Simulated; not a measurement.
# Be4Sb2, r2SCAN: a self-consistent calculation at fixed positions

Program: an electronic-structure code (development build), plane waves with its own PAW datasets. The cell is a known structure type with other elements put in, then strained and with its atoms displaced. It was generated, and needn't be a real material.

## Input

Lengths are in Å, energies in eV and positions fractional. Keys for the starting density, mixing and convergence are left out.

```yaml
crystal:
  lattice:
    - [0.02612, 3.398988, 3.536771]
    - [3.422491, -0.068537, 3.631428]
    - [3.413018, 3.484171, -0.059063]
  atoms:
    - { symbol: Be, position: [0.624477, 0.633803, 0.615231] }
    - { symbol: Be, position: [0.121841, 0.635169, 0.6309] }
    - { symbol: Be, position: [0.625382, 0.626444, 0.113039] }
    - { symbol: Be, position: [0.623049, 0.132882, 0.624046] }
    - { symbol: Sb, position: [0.007501, 0.997044, 0.012008] }
    - { symbol: Sb, position: [0.249293, 0.24973, 0.257988] }
kpoints:
  mp_grid: { grid: [5, 5, 5], shift: [0.5, 0.5, 0.0] }
magnetization:
  spin_polarized: false
scf:
  occupations: { method: fermi_dirac }
  lower_state_search: "off"
hamiltonian:
  pseudopotentials: { kind: paw }
  xc: r2scan
basis:
  ecutwfc: 500
```

## Result

- Free energy: -13367.3692 eV per cell, -2227.8949 eV per atom (its zero depends on the PAW datasets)
- Energy extrapolated to zero smearing: -13367.3414 eV per cell
- Valence electrons: 38
- k-points at the start of the run: 63
- Spin: not polarised

Electrons near each atom are the smooth valence density's integral over a sphere (radii in Å: Be 1.31, Sb 1.40). The spheres may overlap, only waves up to 11 Å⁻¹ are summed, and the values aren't ionic charges.

| Atom | Electrons |
|---|---|
| Be 1 | 1.73 |
| Be 2 | 1.73 |
| Be 3 | 1.72 |
| Be 4 | 1.71 |
| Sb 5 | 13.17 |
| Sb 6 | 13.17 |

Long-wave Fourier components of the smooth valence density, as its integral over the cell times exp(-iG·r), in electrons:

| h k l | d, Å | Re | Im |
|---|---|---|---|
| 0 1 0 | 4.098 | 9.58 | -9.25 |
| 0 0 1 | 4.085 | 8.96 | -10.3 |
| 1 1 1 | 3.998 | 9.80 | 8.33 |
| 1 0 0 | 3.958 | 9.42 | -9.88 |
| 1 1 0 | 3.611 | 0.01 | -0.35 |
| 1 0 1 | 3.473 | -0.04 | -0.75 |
| 0 1 1 | 3.405 | -0.10 | -0.10 |
| 0 1 -1 | 2.559 | 15.4 | 1.12 |
| 1 2 1 | 2.490 | 15.0 | -0.95 |
| 1 0 -1 | 2.465 | 14.8 | 0.61 |
| 2 1 1 | 2.451 | 14.7 | -1.38 |
| 1 1 2 | 2.438 | 14.5 | -2.07 |
| 1 -1 0 | 2.425 | 14.6 | -0.47 |
| 1 2 0 | 2.189 | 6.53 | 6.51 |

This state isn't known to be the ground state.
